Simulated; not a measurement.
# B3Pd9Li3, PBE: a self-consistent calculation at fixed positions

Program: an electronic-structure code (development build), plane waves with its own PAW datasets. The cell is a known structure type with other elements put in, then strained and with its atoms displaced. It was generated, and needn't be a real material.

## Input

Lengths are in Å, energies in eV and positions fractional. Keys for the starting density, mixing and convergence are left out.

```yaml
crystal:
  lattice:
    - [4.567182, 8.263022, -0.028466]
    - [-4.461616, 8.202074, -0.031459]
    - [0.000897, -0.010369, 2.694516]
  atoms:
    - { symbol: B, position: [0.997826, 0.99896, 0.485974] }
    - { symbol: B, position: [0.336874, 0.32427, 0.026559] }
    - { symbol: B, position: [0.672999, 0.659079, 0.090666] }
    - { symbol: Pd, position: [0.50374, 0.341586, 0.487824] }
    - { symbol: Pd, position: [0.297288, 0.160955, 0.541376] }
    - { symbol: Pd, position: [0.163563, 0.509485, 0.476336] }
    - { symbol: Pd, position: [0.831939, 0.671444, 0.504152] }
    - { symbol: Pd, position: [0.487984, 0.840372, 0.511948] }
    - { symbol: Pd, position: [0.660976, 0.511139, 0.512799] }
    - { symbol: Li, position: [0.327401, 0.642906, 0.931766] }
    - { symbol: Li, position: [0.67978, 0.995453, 0.937945] }
    - { symbol: Li, position: [0.985891, 0.334868, 0.005088] }
    - { symbol: Pd, position: [0.826085, 0.188918, 0.039316] }
    - { symbol: Pd, position: [0.207319, 0.965853, 0.914212] }
    - { symbol: Pd, position: [0.01147, 0.828256, 0.931868] }
kpoints:
  mp_grid: { grid: [3, 3, 7], shift: [0.5, 0.5, 0.5] }
magnetization:
  spin_polarized: false
scf:
  occupations: { method: fermi_dirac }
  lower_state_search: "off"
hamiltonian:
  pseudopotentials: { kind: paw }
  xc: pbe
basis:
  ecutwfc: 420
```

## Result

- Free energy: -63841.1520 eV per cell, -4256.0768 eV per atom (its zero depends on the PAW datasets)
- Energy extrapolated to zero smearing: -63841.0809 eV per cell
- Valence electrons: 180
- k-points at the start of the run: 32
- Spin: not polarised

Electrons near each atom are the smooth valence density's integral over a sphere (radii in Å: B 1.15, Pd 1.40, Li 1.40). The spheres may overlap, only waves up to 11 Å⁻¹ are summed, and the values aren't ionic charges.

| Atom | Electrons |
|---|---|
| B 1 | 3.22 |
| B 2 | 3.09 |
| B 3 | 3.74 |
| Pd 4 | 17.53 |
| Pd 5 | 17.53 |
| Pd 6 | 17.60 |
| Pd 7 | 17.64 |
| Pd 8 | 17.73 |
| Pd 9 | 17.80 |
| Li 10 | 2.88 |
| Li 11 | 2.61 |
| Li 12 | 2.74 |
| Pd 13 | 17.54 |
| Pd 14 | 17.57 |
| Pd 15 | 17.65 |

Long-wave Fourier components of the smooth valence density, as its integral over the cell times exp(-iG·r), in electrons:

| h k l | d, Å | Re | Im |
|---|---|---|---|
| 1 1 0 | 8.232 | 2.32 | -6.73 |
| 1 0 0 | 7.960 | -1.17 | -4.58 |
| 0 1 0 | 7.872 | -2.38 | 5.35 |
| 2 1 0 | 4.717 | 15.0 | 37.5 |
| 1 2 0 | 4.662 | 17.7 | -36.7 |
| 1 -1 0 | 4.514 | 17.0 | -35.2 |
| 2 2 0 | 4.116 | -3.25 | 7.36 |
| 2 0 0 | 3.980 | -10.4 | -0.70 |
| 0 2 0 | 3.936 | -2.18 | 4.98 |
| 3 2 0 | 3.107 | 12.4 | 1.76 |
| 2 3 0 | 3.080 | 4.76 | -1.21 |
| 3 1 0 | 3.062 | 12.0 | 8.45 |
| 1 3 0 | 3.022 | -1.90 | 7.51 |
| 2 -1 0 | 2.967 | -6.94 | 1.36 |

This state isn't known to be the ground state.
